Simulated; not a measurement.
# Ag5Sr, PBE: a self-consistent calculation at fixed positions

Program: an electronic-structure code (development build), plane waves with its own PAW datasets. The cell is strained, with displaced atoms. It was generated, and needn't be a real material.

## Input

Lengths are in Å, energies in eV and positions fractional. Keys for the starting density, mixing and convergence are left out.

```yaml
crystal:
  lattice:
    - [2.773379, 4.816158, 0.001944]
    - [-2.814806, 4.840075, -0.002438]
    - [0.003566, -0.000232, 4.628209]
  atoms:
    - { symbol: Ag, position: [0.334318, 0.314316, 0.958678] }
    - { symbol: Ag, position: [0.691956, 0.643946, 0.975161] }
    - { symbol: Ag, position: [0.515593, 0.472094, 0.510331] }
    - { symbol: Ag, position: [0.528493, 0.990964, 0.49931] }
    - { symbol: Ag, position: [0.969676, 0.57361, 0.495301] }
    - { symbol: Sr, position: [0.03458, 0.987496, 0.000234] }
kpoints:
  mp_grid: { grid: [4, 4, 4], shift: [0.5, 0.0, 0.0] }
magnetization:
  spin_polarized: false
scf:
  occupations: { method: fermi_dirac }
  lower_state_search: "off"
hamiltonian:
  pseudopotentials: { kind: paw }
  xc: pbe
basis:
  ecutwfc: 420
```

## Result

- Free energy: -41497.3043 eV per cell, -6916.2174 eV per atom (its zero depends on the PAW datasets)
- Energy extrapolated to zero smearing: -41497.2770 eV per cell
- Valence electrons: 105
- k-points at the start of the run: 32
- Spin: not polarised

Electrons near each atom are the smooth valence density's integral over a sphere (radii in Å: Ag 1.40, Sr 1.40). The spheres may overlap, only waves up to 11 Å⁻¹ are summed, and the values aren't ionic charges.

| Atom | Electrons |
|---|---|
| Ag 1 | 18.14 |
| Ag 2 | 18.17 |
| Ag 3 | 18.15 |
| Ag 4 | 18.25 |
| Ag 5 | 18.26 |
| Sr 6 | 8.02 |

Long-wave Fourier components of the smooth valence density, as its integral over the cell times exp(-iG·r), in electrons:

| h k l | d, Å | Re | Im |
|---|---|---|---|
| 0 1 0 | 4.855 | -23.5 | 3.69 |
| 1 1 0 | 4.828 | -26.3 | 5.71 |
| 1 0 0 | 4.819 | -23.0 | 7.11 |
| 0 0 1 | 4.628 | -9.69 | 7.01 |
| 0 1 -1 | 3.352 | 1.78 | -2.34 |
| 0 1 1 | 3.348 | 5.55 | -8.84 |
| 1 1 -1 | 3.341 | 4.41 | -6.19 |
| 1 1 1 | 3.341 | 2.53 | -9.87 |
| 1 0 1 | 3.340 | 8.20 | -9.96 |
| 1 0 -1 | 3.336 | 6.13 | -2.49 |
| 1 2 0 | 2.800 | 13.0 | -6.18 |
| 1 -1 0 | 2.794 | 17.7 | -14.0 |
| 2 1 0 | 2.779 | 15.0 | -4.55 |
| 0 2 0 | 2.427 | 20.2 | -5.66 |

This state isn't known to be the ground state.
